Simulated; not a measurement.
# Cu2Lu, r2SCAN: a self-consistent calculation at fixed positions

Program: an electronic-structure code (development build), plane waves with its own PAW datasets. The cell is a known structure type with other elements put in, at an estimated volume. It was generated, and needn't be a real material.

## Input

Lengths are in Å, energies in eV and positions fractional. Keys for the starting density, mixing and convergence are left out.

```yaml
crystal:
  lattice:
    - [3.564134, 0.0, 0.0]
    - [-1.782067, 3.086631, 0.0]
    - [0.0, 0.0, 4.071586]
  atoms:
    - { symbol: Cu, position: [0.3333, 0.6667, 0.5] }
    - { symbol: Cu, position: [0.6666, 0.3333, 0.5] }
    - { symbol: Lu, position: [0.0, 0.0, 0.0] }
kpoints:
  mp_grid: { grid: [6, 6, 5], shift: [0.0, 0.0, 0.5] }
magnetization:
  spin_polarized: false
scf:
  occupations: { method: fermi_dirac, width: 0.0136 }
  lower_state_search: "off"
hamiltonian:
  pseudopotentials: { kind: paw }
  xc: r2scan
basis:
  ecutwfc: 500
```

## Result

- Free energy: -28005.2242 eV per cell, -9335.0747 eV per atom (its zero depends on the PAW datasets)
- Energy extrapolated to zero smearing: -28005.2228 eV per cell
- Valence electrons: 63
- k-points at the start of the run: 39
- Spin: not polarised

Electrons near each atom are the smooth valence density's integral over a sphere (radii in Å: Cu 1.40, Lu 1.40). The spheres may overlap, only waves up to 11 Å⁻¹ are summed, and the values aren't ionic charges.

| Atom | Electrons |
|---|---|
| Cu 1 | 19.59 |
| Cu 2 | 19.59 |
| Lu 3 | 22.81 |

Long-wave Fourier components of the smooth valence density, as the integral over the cell of the density times exp(-iG·r), in electrons:

| h k l | d, Å | Re | Im |
|---|---|---|---|
| 0 0 1 | 4.072 | -12.7 | 0.00 |
| 0 1 0 | 3.087 | 2.68 | 0.00 |
| 1 0 0 | 3.087 | 2.67 | 0.00 |
| 1 -1 0 | 3.087 | 2.67 | 0.00 |
| 0 1 1 | 2.460 | 28.1 | 0.00 |
| 0 1 -1 | 2.460 | 28.1 | 0.00 |
| 1 0 1 | 2.460 | 28.2 | 0.00 |
| 1 0 -1 | 2.460 | 28.2 | 0.00 |
| 1 -1 1 | 2.460 | 28.2 | 0.00 |
| 1 -1 -1 | 2.460 | 28.2 | 0.00 |
| 0 0 2 | 2.036 | 35.7 | 0.00 |
| 1 1 0 | 1.782 | 31.6 | 0.01 |
| 1 -2 0 | 1.782 | 31.6 | 0.01 |
| 2 -1 0 | 1.782 | 31.6 | 0.01 |

This state isn't known to be the ground state.
